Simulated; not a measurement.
# Cu2O, PBE: a self-consistent calculation at fixed positions

Program: an electronic-structure code (development build), plane waves with its own PAW datasets. The cell is a crystal's, with a point defect. It was generated, and needn't be a real material.

## Input

Lengths are in Å, energies in eV and positions fractional. Keys for the starting density, mixing and convergence are left out.

```yaml
crystal:
  lattice:
    - [2.411458, 1.718409, -0.012176]
    - [2.376036, -1.670732, 0.013173]
    - [0.786044, 0.044739, -5.030044]
  atoms:
    - { symbol: Cu, position: [0.492544, 0.019725, 0.978956], spin: 1.0 }
    - { symbol: Cu, position: [0.05475, 0.417394, 0.501658], spin: 1.0 }
    - { symbol: O, position: [0.465815, 0.546638, 0.734785] }
kpoints:
  mp_grid: { grid: [6, 7, 4], shift: [0.0, 0.0, 0.0] }
magnetization:
  spin_polarized: true
scf:
  occupations: { method: tetrahedron }
hamiltonian:
  pseudopotentials: { kind: paw }
  xc: pbe
basis:
  ecutwfc: 420
```

## Result

- Free energy: -13815.1000 eV per cell, -4605.0333 eV per atom (its zero depends on the PAW datasets)
- Valence electrons: 44
- k-points at the start of the run: 86
- Spin: collinear, with every site's spin moment under 0.01 μB

Electrons near each atom are the smooth valence density's integral over a sphere (radii in Å: Cu 1.40, O 0.95). The spheres may overlap, only waves up to 11 Å⁻¹ are summed, and the values aren't ionic charges.

| Atom | Electrons |
|---|---|
| Cu 1 | 18.68 |
| Cu 2 | 18.58 |
| O 3 | 5.68 |

Long-wave Fourier components of the smooth valence density, as its integral over the cell times exp(-iG·r), in electrons:

| h k l | d, Å | Re | Im |
|---|---|---|---|
| 0 0 1 | 5.030 | -0.67 | 7.77 |
| 1 0 0 | 2.778 | -4.85 | -6.28 |
| 0 1 0 | 2.731 | -2.23 | -7.41 |
| 1 0 1 | 2.545 | -24.5 | -1.47 |
| 0 0 2 | 2.515 | 22.3 | 2.46 |
| 0 1 1 | 2.482 | 23.9 | 2.75 |
| 1 1 0 | 2.365 | -21.7 | -1.51 |
| 1 0 -1 | 2.333 | -25.1 | 8.80 |
| 0 1 -1 | 2.326 | 24.6 | 6.45 |
| 1 1 1 | 2.280 | -0.19 | 4.86 |
| 1 1 -1 | 2.023 | -0.48 | 1.56 |
| 1 0 2 | 1.968 | 2.50 | -6.34 |
| 0 1 2 | 1.925 | 4.04 | -4.01 |
| 1 1 2 | 1.873 | -24.1 | -3.98 |

This state isn't known to be the ground state.
